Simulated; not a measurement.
# Ga2Au, PBE: a self-consistent calculation at fixed positions

Program: an electronic-structure code (development build), plane waves with its own PAW datasets. The cell is a known structure type with other elements put in, at an estimated volume. It was generated, and needn't be a real material.

## Input

Lengths are in Å, energies in eV and positions fractional. Keys for the starting density, mixing and convergence are left out.

```yaml
crystal:
  lattice:
    - [0.0, 3.301481, 0.0]
    - [3.28468, 0.0, 0.0]
    - [1.64234, 1.650741, -4.030768]
  atoms:
    - { symbol: Ga, position: [0.339, 0.339, 0.322] }
    - { symbol: Ga, position: [0.661, 0.661, 0.678] }
    - { symbol: Au, position: [0.0, 0.0, 0.0] }
kpoints:
  mp_grid: { grid: [6, 6, 5], shift: [0.5, 0.0, 0.5] }
magnetization:
  spin_polarized: false
scf:
  occupations: { method: fermi_dirac, width: 0.0802 }
  lower_state_search: "off"
hamiltonian:
  pseudopotentials: { kind: paw }
  xc: pbe
basis:
  ecutwfc: 420
```

## Result

- Free energy: -20714.6727 eV per cell, -6904.8909 eV per atom (its zero depends on the PAW datasets)
- Energy extrapolated to zero smearing: -20714.6596 eV per cell
- Valence electrons: 45
- k-points at the start of the run: 90
- Spin: not polarised

Electrons near each atom are the smooth valence density's integral over a sphere (radii in Å: Ga 1.40, Au 1.40). The spheres may overlap, only waves up to 11 Å⁻¹ are summed, and the values aren't ionic charges.

| Atom | Electrons |
|---|---|
| Ga 1 | 12.38 |
| Ga 2 | 12.38 |
| Au 3 | 18.16 |

Long-wave Fourier components of the smooth valence density, as the integral over the cell of the density times exp(-iG·r), in electrons:

| h k l | d, Å | Re | Im |
|---|---|---|---|
| 0 0 1 | 4.031 | 5.24 | 0.00 |
| 1 0 0 | 3.055 | 2.16 | 0.00 |
| 1 0 1 | 3.055 | 2.16 | 0.00 |
| 0 1 0 | 3.042 | 2.14 | 0.00 |
| 0 1 1 | 3.042 | 2.14 | 0.00 |
| 1 1 1 | 2.329 | 24.3 | 0.00 |
| 1 -1 0 | 2.329 | 24.3 | 0.00 |
| 1 0 -1 | 2.084 | 21.7 | 0.00 |
| 1 0 2 | 2.084 | 21.7 | 0.00 |
| 0 1 2 | 2.080 | 21.6 | 0.00 |
| 0 1 -1 | 2.080 | 21.6 | 0.00 |
| 1 -1 -1 | 2.016 | 0.99 | 0.00 |
| 1 1 0 | 2.016 | 0.99 | 0.00 |
| 1 1 2 | 2.016 | 0.99 | 0.00 |

This state isn't known to be the ground state.
